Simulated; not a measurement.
# O8Al4Ca2, a composed functional: a self-consistent calculation at fixed positions

Program: an electronic-structure code (development build), plane waves with its own PAW datasets. The cell is strained, with displaced atoms. It was generated, and needn't be a real material.

## Input

Lengths are in Å, energies in eV and positions fractional. Keys for the starting density, mixing and convergence are left out.

```yaml
crystal:
  lattice:
    - [5.714188, -0.063042, -0.008665]
    - [-0.042694, 3.905915, -0.01009]
    - [-1.4402, -0.00278, 6.846025]
  atoms:
    - { symbol: O, position: [0.595433, 0.234862, 0.076186] }
    - { symbol: O, position: [0.389823, 0.728878, 0.922428] }
    - { symbol: O, position: [0.107695, 0.26216, 0.105736] }
    - { symbol: O, position: [0.877562, 0.77011, 0.9384] }
    - { symbol: Al, position: [0.351529, 0.233051, 0.90169] }
    - { symbol: Al, position: [0.626125, 0.762032, 0.12621] }
    - { symbol: Ca, position: [0.74335, 0.283965, 0.445647] }
    - { symbol: Ca, position: [0.263358, 0.749022, 0.578129] }
    - { symbol: O, position: [0.542324, 0.236802, 0.726661] }
    - { symbol: O, position: [0.4439, 0.788215, 0.301032] }
    - { symbol: O, position: [0.063079, 0.243746, 0.683034] }
    - { symbol: O, position: [0.96308, 0.750204, 0.307905] }
    - { symbol: Al, position: [0.858981, 0.258475, 0.845502] }
    - { symbol: Al, position: [0.10348, 0.685358, 0.133299] }
kpoints:
  mp_grid: { grid: [3, 5, 3], shift: [0.5, 0.5, 0.5] }
magnetization:
  spin_polarized: false
scf:
  occupations: { method: fermi_dirac }
  lower_state_search: "off"
hamiltonian:
  pseudopotentials: { kind: paw }
  xc: { exchange: r2scan, correlation: pbesol }
basis:
  ecutwfc: 500
```

## Result

- Free energy: -10401.3471 eV per cell, -742.9534 eV per atom (its zero depends on the PAW datasets)
- Energy extrapolated to zero smearing: -10401.3471 eV per cell
- Valence electrons: 80
- k-points at the start of the run: 23
- Spin: not polarised

Electrons near each atom are the smooth valence density's integral over a sphere (radii in Å: O 0.95, Al 1.40, Ca 1.40). The spheres may overlap, only waves up to 11 Å⁻¹ are summed, and the values aren't ionic charges.

| Atom | Electrons |
|---|---|
| O 1 | 5.98 |
| O 2 | 5.94 |
| O 3 | 5.89 |
| O 4 | 5.91 |
| Al 5 | 4.28 |
| Al 6 | 3.96 |
| Ca 7 | 8.52 |
| Ca 8 | 8.56 |
| O 9 | 5.87 |
| O 10 | 5.82 |
| O 11 | 5.86 |
| O 12 | 5.91 |
| Al 13 | 3.33 |
| Al 14 | 5.12 |

Long-wave Fourier components of the smooth valence density, as its integral over the cell times exp(-iG·r), in electrons:

| h k l | d, Å | Re | Im |
|---|---|---|---|
| 0 0 1 | 6.844 | 3.22 | -0.29 |
| 1 0 0 | 5.589 | -1.49 | -1.30 |
| 1 0 -1 | 4.850 | -6.89 | 2.60 |
| 1 0 1 | 3.946 | 3.26 | -1.12 |
| 0 1 0 | 3.905 | 0.20 | -0.07 |
| 0 0 2 | 3.422 | 2.67 | -1.46 |
| 0 1 -1 | 3.400 | -5.30 | 0.22 |
| 0 1 1 | 3.384 | 6.70 | 0.26 |
| 1 -1 0 | 3.236 | -12.4 | -0.38 |
| 1 0 -2 | 3.232 | 9.82 | 5.44 |
| 1 1 0 | 3.168 | 9.65 | 0.14 |
| 1 -1 -1 | 3.065 | 11.6 | 0.11 |
| 1 1 -1 | 3.018 | -9.25 | 1.60 |
| 1 -1 1 | 2.803 | 9.20 | 1.55 |

This state isn't known to be the ground state.
